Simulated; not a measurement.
# Nb2P2S2, r2SCAN with spin-orbit coupling: a self-consistent calculation at fixed positions

Program: an electronic-structure code (development build), plane waves with its own PAW datasets. The cell is a known structure type with other elements put in, at an estimated volume. It was generated, and needn't be a real material.

## Input

Lengths are in Å, energies in eV and positions fractional. Keys for the starting density, mixing and convergence are left out.

```yaml
crystal:
  lattice:
    - [0.0, 0.0, 4.717937]
    - [3.38799, 0.0, 0.0]
    - [1.693995, 6.033206, -2.358969]
  atoms:
    - { symbol: Nb, position: [0.6188, 0.8812, 0.2376], spin: 1, spin_axis: [0.25299, 0.90104, -0.35231] }
    - { symbol: Nb, position: [0.3812, 0.1188, 0.7624], spin: 1, spin_axis: [0.25299, 0.90104, -0.35231] }
    - { symbol: P, position: [0.221, 0.5, 0.0] }
    - { symbol: P, position: [0.779, 0.5, 0.0] }
    - { symbol: S, position: [0.211, 0.789, 0.422] }
    - { symbol: S, position: [0.789, 0.211, 0.578] }
kpoints:
  mp_grid: { grid: [4, 6, 3], shift: [0.0, 0.5, 0.5] }
magnetization:
  noncollinear: true
  spin_orbit: true
scf:
  occupations: { method: fermi_dirac }
hamiltonian:
  pseudopotentials: { kind: paw_fr }
  xc: r2scan
total_charge: -1
basis:
  ecutwfc: 500
```

## Result

- Free energy: -12437.3051 eV per cell, -2072.8842 eV per atom (its zero depends on the PAW datasets)
- Energy extrapolated to zero smearing: -12437.2482 eV per cell
- Valence electrons: 49
- k-points at the start of the run: 36
- Spin: spinor wavefunctions, with every site's spin moment under 0.01 μB

Electrons near each atom are the smooth valence density's integral over a sphere (radii in Å: Nb 1.40, P 1.39, S 1.32). The spheres may overlap, only waves up to 11 Å⁻¹ are summed, and the values aren't ionic charges.

| Atom | Electrons |
|---|---|
| Nb 1 | 11.58 |
| Nb 2 | 11.58 |
| P 3 | 5.19 |
| P 4 | 5.19 |
| S 5 | 5.56 |
| S 6 | 5.56 |

Long-wave Fourier components of the smooth valence density, as its integral over the cell times exp(-iG·r), in electrons:

| h k l | d, Å | Re | Im |
|---|---|---|---|
| 0 0 1 | 6.033 | 0.83 | 0.00 |
| 1 0 -1 | 4.394 | -10.7 | 0.00 |
| 1 0 0 | 4.394 | -10.7 | 0.00 |
| 0 1 0 | 3.262 | 8.14 | 0.00 |
| 0 1 1 | 3.262 | 8.14 | 0.00 |
| 1 0 -2 | 3.061 | 5.39 | 0.00 |
| 1 0 1 | 3.061 | 5.39 | 0.00 |
| 0 0 2 | 3.017 | -6.76 | 0.00 |
| 1 1 0 | 2.752 | -8.30 | 0.00 |
| 1 -1 -1 | 2.752 | -8.29 | 0.00 |
| 0 1 2 | 2.591 | -11.9 | 0.00 |
| 0 1 -1 | 2.591 | -11.9 | 0.00 |
| 1 1 -1 | 2.504 | -4.48 | 0.00 |
| 1 -1 -2 | 2.504 | -4.48 | 0.00 |

This state isn't known to be the ground state.
